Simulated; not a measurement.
# As8Pr4Hf4, RPBE: a self-consistent calculation at fixed positions

Program: an electronic-structure code (development build), plane waves with its own PAW datasets. The cell is a known structure type with other elements put in, at an estimated volume. It was generated, and needn't be a real material.

## Input

Lengths are in Å, energies in eV and positions fractional. Keys for the starting density, mixing and convergence are left out.

```yaml
crystal:
  lattice:
    - [8.361674, 0.0, 0.0]
    - [0.0, 4.243781, 0.0]
    - [0.0, 0.0, 11.47923]
  atoms:
    - { symbol: As, position: [0.22314, 0.25, 0.06813] }
    - { symbol: As, position: [0.27686, 0.75, 0.56813] }
    - { symbol: As, position: [0.72314, 0.25, 0.43187] }
    - { symbol: As, position: [0.77686, 0.75, 0.93187] }
    - { symbol: As, position: [0.15577, 0.25, 0.68325] }
    - { symbol: As, position: [0.34423, 0.75, 0.18325] }
    - { symbol: As, position: [0.65577, 0.25, 0.81675] }
    - { symbol: As, position: [0.84423, 0.75, 0.31675] }
    - { symbol: Pr, position: [0.14056, 0.25, 0.36536] }
    - { symbol: Pr, position: [0.35944, 0.75, 0.86536] }
    - { symbol: Pr, position: [0.64056, 0.25, 0.13464] }
    - { symbol: Pr, position: [0.85944, 0.75, 0.63464] }
    - { symbol: Hf, position: [0.4916, 0.25, 0.6091] }
    - { symbol: Hf, position: [0.0084, 0.75, 0.1091] }
    - { symbol: Hf, position: [0.9916, 0.25, 0.8909] }
    - { symbol: Hf, position: [0.5084, 0.75, 0.3909] }
kpoints:
  mp_grid: { grid: [2, 4, 2], shift: [0.0, 0.0, 0.0] }
magnetization:
  spin_polarized: false
scf:
  occupations: { method: gaussian, width: 0.119 }
  lower_state_search: "off"
hamiltonian:
  pseudopotentials: { kind: paw }
  xc: rpbe
basis:
  ecutwfc: 420
```

## Result

- Free energy: -129617.0019 eV per cell, -8101.0626 eV per atom (its zero depends on the PAW datasets)
- Energy extrapolated to zero smearing: -129616.7192 eV per cell
- Valence electrons: 276
- k-points at the start of the run: 12
- Spin: not polarised

Electrons near each atom are the smooth valence density's integral over a sphere (radii in Å: As 1.40, Pr 1.40, Hf 1.40). The spheres may overlap, only waves up to 11 Å⁻¹ are summed, and the values aren't ionic charges.

| Atom | Electrons |
|---|---|
| As 1 | 14.13 |
| As 2 | 14.13 |
| As 3 | 14.13 |
| As 4 | 14.13 |
| As 5 | 14.07 |
| As 6 | 14.07 |
| As 7 | 14.07 |
| As 8 | 14.07 |
| Pr 9 | 10.32 |
| Pr 10 | 10.32 |
| Pr 11 | 10.32 |
| Pr 12 | 10.32 |
| Hf 13 | 23.86 |
| Hf 14 | 23.86 |
| Hf 15 | 23.86 |
| Hf 16 | 23.86 |

Long-wave Fourier components of the smooth valence density, as its integral over the cell times exp(-iG·r), in electrons:

| h k l | d, Å | Re | Im |
|---|---|---|---|
| 1 0 1 | 6.759 | 51.2 | 0.00 |
| 1 0 -1 | 6.759 | 51.2 | 0.00 |
| 0 0 2 | 5.740 | 12.6 | 0.00 |
| 1 0 2 | 4.732 | -45.5 | 0.00 |
| 1 0 -2 | 4.732 | 45.5 | 0.00 |
| 2 0 0 | 4.181 | 12.7 | 0.00 |
| 0 1 1 | 3.981 | 51.5 | 0.00 |
| 0 1 -1 | 3.981 | -51.5 | 0.00 |
| 2 0 1 | 3.928 | 5.59 | 0.00 |
| 2 0 -1 | 3.928 | -5.59 | 0.00 |
| 1 1 1 | 3.594 | -7.59 | 0.00 |
| 1 1 -1 | 3.594 | -7.59 | 0.00 |
| 1 -1 1 | 3.594 | 7.59 | 0.00 |
| 1 -1 -1 | 3.594 | 7.59 | 0.00 |

This state isn't known to be the ground state.
